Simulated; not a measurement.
# Si4Co4Tb2, r2SCAN: a self-consistent calculation at fixed positions

Program: an electronic-structure code (development build), plane waves with its own PAW datasets. The cell matches entry 1521866 of the Crystallography Open Database, at 1.028 times its volume per atom.

## Input

Lengths are in Å, energies in eV and positions fractional. Keys for the starting density, mixing and convergence are left out.

```yaml
crystal:
  lattice:
    - [-3.93163997, 3.93163997, 9.85533777]
    - [1.96581998, -1.96581998, 4.92766888]
    - [1.96581998, 1.96581998, -4.92766888]
  atoms:
    - { symbol: Si, position: [0.19, 0.38, 0.0] }
    - { symbol: Si, position: [0.69, 0.38, 0.0] }
    - { symbol: Si, position: [0.31, 0.62, 0.0] }
    - { symbol: Si, position: [0.81, 0.62, 0.0] }
    - { symbol: Co, position: [0.375, 0.25, 0.5], spin: 3.0 }
    - { symbol: Co, position: [0.875, 0.25, 0.5], spin: -3.0 }
    - { symbol: Co, position: [0.125, 0.75, 0.5], spin: 3.0 }
    - { symbol: Co, position: [0.625, 0.75, 0.5], spin: -3.0 }
    - { symbol: Tb, position: [0.0, 0.0, 0.0], spin: 6.0 }
    - { symbol: Tb, position: [0.5, 0.0, 0.0], spin: -6.0 }
kpoints:
  mp_grid: { grid: [3, 5, 6], shift: [0.5, 0.0, 0.0] }
magnetization:
  spin_polarized: true
scf:
  occupations: { method: fermi_dirac, width: 0.0248 }
hamiltonian:
  pseudopotentials: { kind: paw }
  xc: r2scan
basis:
  ecutwfc: 500
```

## Result

- Free energy: -43003.2384 eV per cell, -4300.3238 eV per atom (its zero depends on the PAW datasets)
- Energy extrapolated to zero smearing: -43003.2323 eV per cell
- Valence electrons: 122
- k-points at the start of the run: 46
- Spin: collinear
- Total spin moment of the cell: about 0.0 μB

Electrons near each atom are the smooth valence density's integral over a sphere (radii in Å: Si 1.40, Co 1.39, Tb 1.40). The spheres may overlap, only waves up to 11 Å⁻¹ are summed, and the values aren't ionic charges. The spin moments are the program's own, from other spheres that don't overlap.

| Atom | Electrons | Spin moment, μB |
|---|---|---|
| Si 1 | 3.77 | -0.01 |
| Si 2 | 3.77 | 0.01 |
| Si 3 | 3.77 | 0.00 |
| Si 4 | 3.77 | 0.00 |
| Co 5 | 16.93 | 0.41 |
| Co 6 | 16.93 | -0.41 |
| Co 7 | 16.93 | 0.47 |
| Co 8 | 16.93 | -0.47 |
| Tb 9 | 16.75 | 6.05 |
| Tb 10 | 16.75 | -6.05 |

Long-wave Fourier components of the smooth valence density, as its integral over the cell times exp(-iG·r), in electrons:

| h k l | d, Å | Re | Im |
|---|---|---|---|
| 2 1 -1 | 4.928 | -29.2 | 0.00 |
| 2 0 0 | 3.652 | 21.3 | 0.00 |
| 0 1 -1 | 3.652 | 21.3 | 0.00 |
| 0 1 0 | 3.652 | 21.3 | 0.00 |
| 2 0 -1 | 3.652 | 21.3 | 0.00 |
| 0 0 1 | 2.780 | -23.6 | 0.00 |
| 2 -1 0 | 2.780 | -23.6 | 0.00 |
| 4 1 -1 | 2.521 | 21.1 | 0.00 |
| 4 1 -2 | 2.521 | 21.1 | 0.00 |
| 2 2 -1 | 2.521 | 21.1 | 0.00 |
| 2 2 -2 | 2.521 | 21.1 | 0.00 |
| 4 2 -2 | 2.464 | 61.9 | 0.00 |
| 4 0 -1 | 2.421 | 63.3 | 0.00 |
| 2 1 0 | 2.421 | 63.3 | 0.00 |

This state isn't known to be the ground state. An open f shell has many self-consistent states, and a run often ends in a higher one.
